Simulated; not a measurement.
# Ba2Si2Zn2, r2SCAN: a self-consistent calculation at fixed positions

Program: an electronic-structure code (development build), plane waves with its own PAW datasets. The cell is strained, with displaced atoms. It was generated, and needn't be a real material.

## Input

Lengths are in Å, energies in eV and positions fractional. Keys for the starting density, mixing and convergence are left out.

```yaml
crystal:
  lattice:
    - [2.130668, 3.752064, 0.011868]
    - [-2.212387, 3.799245, 0.001575]
    - [0.022719, 0.017131, 9.822413]
  atoms:
    - { symbol: Ba, position: [0.021603, 0.015469, 0.00408] }
    - { symbol: Ba, position: [0.029061, 0.01841, 0.510968] }
    - { symbol: Si, position: [0.333471, 0.316704, 0.25139] }
    - { symbol: Si, position: [0.668437, 0.644801, 0.750339] }
    - { symbol: Zn, position: [0.318469, 0.333165, 0.743126] }
    - { symbol: Zn, position: [0.656958, 0.66813, 0.2533] }
kpoints:
  mp_grid: { grid: [5, 5, 2], shift: [0.0, 0.0, 0.5] }
magnetization:
  spin_polarized: false
scf:
  occupations: { method: fermi_dirac }
  lower_state_search: "off"
hamiltonian:
  pseudopotentials: { kind: paw }
  xc: r2scan
basis:
  ecutwfc: 500
```

## Result

- Free energy: -19861.0086 eV per cell, -3310.1681 eV per atom (its zero depends on the PAW datasets)
- Energy extrapolated to zero smearing: -19860.9768 eV per cell
- Valence electrons: 52
- k-points at the start of the run: 25
- Spin: not polarised

Electrons near each atom are the smooth valence density's integral over a sphere (radii in Å: Ba 1.40, Si 1.40, Zn 1.40). The spheres may overlap, only waves up to 11 Å⁻¹ are summed, and the values aren't ionic charges.

| Atom | Electrons |
|---|---|
| Ba 1 | 7.37 |
| Ba 2 | 7.38 |
| Si 3 | 3.26 |
| Si 4 | 3.29 |
| Zn 5 | 11.37 |
| Zn 6 | 11.34 |

Long-wave Fourier components of the smooth valence density, as the integral over the cell of the density times exp(-iG·r), in electrons:

| h k l | d, Å | Re | Im |
|---|---|---|---|
| 0 0 1 | 9.822 | -0.75 | 0.37 |
| 0 0 2 | 4.911 | -13.4 | -1.62 |
| 0 1 0 | 3.800 | -1.62 | -1.25 |
| 1 1 0 | 3.775 | -2.24 | -3.50 |
| 1 0 0 | 3.729 | -1.48 | -2.21 |
| 0 1 -1 | 3.547 | -12.8 | 0.51 |
| 0 1 1 | 3.541 | 13.4 | 0.04 |
| 1 1 1 | 3.528 | -12.2 | -0.53 |
| 1 1 -1 | 3.519 | 13.0 | 0.73 |
| 1 0 1 | 3.493 | 13.4 | 1.86 |
| 1 0 -1 | 3.480 | -12.8 | -1.01 |
| 0 0 3 | 3.274 | 1.79 | 0.56 |
| 0 1 -2 | 3.009 | 17.3 | -0.18 |
| 0 1 2 | 3.002 | 15.2 | -1.07 |

This state isn't known to be the ground state.
